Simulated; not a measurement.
# OSiH4, a composed functional: a self-consistent calculation at fixed positions

Program: an electronic-structure code (development build), plane waves with its own PAW datasets. The system is an isolated atom, molecule or cluster in a periodic box.

## Input

Lengths are in Å, energies in eV and positions fractional. Keys for the starting density, mixing and convergence are left out.

```yaml
crystal:
  lattice:
    - [10.474805, 0.0, 0.0]
    - [0.0, 11.276394, 0.0]
    - [0.0, 0.0, 10.507691]
  atoms:
    - { symbol: O, position: [0.456621514, 0.574439329, 0.60964515] }
    - { symbol: Si, position: [0.466522354, 0.440782986, 0.533393186] }
    - { symbol: H, position: [0.411430358, 0.636255319, 0.558790887] }
    - { symbol: H, position: [0.391580399, 0.363744681, 0.587198441] }
    - { symbol: H, position: [0.608419601, 0.405021124, 0.52085807] }
    - { symbol: H, position: [0.421814318, 0.459537583, 0.39035485] }
kpoints:
  mp_grid: { grid: [1, 1, 1], shift: [0.0, 0.0, 0.0] }
magnetization:
  spin_polarized: false
scf:
  occupations: { method: fermi_dirac }
  lower_state_search: "off"
hamiltonian:
  pseudopotentials: { kind: paw }
  xc: { exchange: r2scan, correlation: pbe }
basis:
  ecutwfc: 500
```

## Result

- Free energy: -1271.8344 eV per cell, -211.9724 eV per atom (its zero depends on the PAW datasets)
- Energy extrapolated to zero smearing: -1271.8344 eV per cell
- Valence electrons: 14
- k-points at the start of the run: 1
- Spin: not polarised

Electrons near each atom are the smooth valence density's integral over a sphere (radii in Å: O 0.95, Si 1.40, H 0.66). The spheres may overlap, only waves up to 11 Å⁻¹ are summed, and the values aren't ionic charges.

| Atom | Electrons |
|---|---|
| O 1 | 5.92 |
| Si 2 | 4.51 |
| H 3 | 0.97 |
| H 4 | 0.86 |
| H 5 | 0.70 |
| H 6 | 0.69 |

Long-wave Fourier components of the smooth valence density, as its integral over the cell times exp(-iG·r), in electrons:

| h k l | d, Å | Re | Im |
|---|---|---|---|
| 0 1 0 | 11.276 | -11.7 | 0.54 |
| 0 0 1 | 10.508 | -11.4 | 4.89 |
| 1 0 0 | 10.475 | -12.3 | -3.21 |
| 0 1 1 | 7.688 | 8.04 | -4.10 |
| 0 1 -1 | 7.688 | 10.9 | 3.88 |
| 1 1 0 | 7.675 | 10.9 | 1.86 |
| 1 -1 0 | 7.675 | 9.84 | 3.42 |
| 1 0 1 | 7.418 | 11.2 | -1.98 |
| 1 0 -1 | 7.418 | 8.75 | 6.88 |
| 1 1 1 | 6.197 | -8.34 | 2.38 |
| 1 1 -1 | 6.197 | -9.24 | -5.69 |
| 1 -1 1 | 6.197 | -10.3 | 0.90 |
| 1 -1 -1 | 6.197 | -5.57 | -5.61 |
| 0 2 0 | 5.638 | 6.28 | -1.33 |

This state isn't known to be the ground state.
